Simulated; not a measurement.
# O8As4Rb4, PBE: a self-consistent calculation at fixed positions

Program: an electronic-structure code (development build), plane waves with its own PAW datasets. The cell is strained, with displaced atoms. It was generated, and needn't be a real material.

## Input

Lengths are in Å, energies in eV and positions fractional. Keys for the starting density, mixing and convergence are left out.

```yaml
crystal:
  lattice:
    - [7.124008, 0.041542, -0.146066]
    - [0.044133, 7.726698, 0.053323]
    - [-0.108313, 0.03722, 5.38853]
  atoms:
    - { symbol: O, position: [0.26426, 0.052335, 0.24986] }
    - { symbol: O, position: [0.73257, 0.955656, 0.745814] }
    - { symbol: O, position: [0.269055, 0.454771, 0.748656] }
    - { symbol: O, position: [0.734112, 0.542625, 0.244486] }
    - { symbol: As, position: [0.144081, 0.862042, 0.251615] }
    - { symbol: As, position: [0.848718, 0.137863, 0.756381] }
    - { symbol: As, position: [0.144703, 0.639465, 0.755226] }
    - { symbol: As, position: [0.851933, 0.365152, 0.252048] }
    - { symbol: Rb, position: [0.364731, 0.396279, 0.249263] }
    - { symbol: Rb, position: [0.640815, 0.604041, 0.748069] }
    - { symbol: Rb, position: [0.359306, 0.104427, 0.750728] }
    - { symbol: Rb, position: [0.636457, 0.894782, 0.252484] }
    - { symbol: O, position: [0.26439, 0.750045, 0.998997] }
    - { symbol: O, position: [0.734728, 0.248382, 0.495734] }
    - { symbol: O, position: [0.734844, 0.248407, 0.001357] }
    - { symbol: O, position: [0.263142, 0.749865, 0.501346] }
kpoints:
  mp_grid: { grid: [3, 3, 4], shift: [0.0, 0.0, 0.0] }
magnetization:
  spin_polarized: false
scf:
  occupations: { method: fermi_dirac }
  lower_state_search: "off"
hamiltonian:
  pseudopotentials: { kind: paw }
  xc: pbe
basis:
  ecutwfc: 420
```

## Result

- Free energy: -37036.6461 eV per cell, -2314.7904 eV per atom (its zero depends on the PAW datasets)
- Energy extrapolated to zero smearing: -37036.6461 eV per cell
- Valence electrons: 144
- k-points at the start of the run: 19
- Spin: not polarised

Electrons near each atom are the smooth valence density's integral over a sphere (radii in Å: O 0.95, As 1.40, Rb 1.40). The spheres may overlap, only waves up to 11 Å⁻¹ are summed, and the values aren't ionic charges.

| Atom | Electrons |
|---|---|
| O 1 | 5.74 |
| O 2 | 5.82 |
| O 3 | 5.78 |
| O 4 | 5.87 |
| As 5 | 15.35 |
| As 6 | 15.69 |
| As 7 | 15.52 |
| As 8 | 15.77 |
| Rb 9 | 7.50 |
| Rb 10 | 7.50 |
| Rb 11 | 7.50 |
| Rb 12 | 7.50 |
| O 13 | 5.80 |
| O 14 | 5.81 |
| O 15 | 5.81 |
| O 16 | 5.81 |

Long-wave Fourier components of the smooth valence density, as the integral over the cell of the density times exp(-iG·r), in electrons:

| h k l | d, Å | Re | Im |
|---|---|---|---|
| 0 1 0 | 7.726 | -0.11 | -0.11 |
| 1 0 0 | 7.119 | 8.88 | 0.56 |
| 0 0 1 | 5.385 | 0.53 | -0.12 |
| 1 1 0 | 5.267 | 33.8 | 0.62 |
| 1 -1 0 | 5.204 | -33.7 | -0.92 |
| 0 1 1 | 4.447 | -0.60 | 0.25 |
| 0 1 -1 | 4.388 | 0.26 | -0.56 |
| 1 0 -1 | 4.381 | 0.24 | 0.12 |
| 1 0 1 | 4.213 | 0.56 | -0.18 |
| 0 2 0 | 3.863 | -4.65 | -0.39 |
| 1 -1 -1 | 3.818 | 29.5 | 0.67 |
| 1 1 -1 | 3.804 | 30.3 | 0.26 |
| 1 1 1 | 3.727 | -29.2 | 0.15 |
| 1 -1 1 | 3.671 | -29.7 | -0.32 |

This state isn't known to be the ground state.
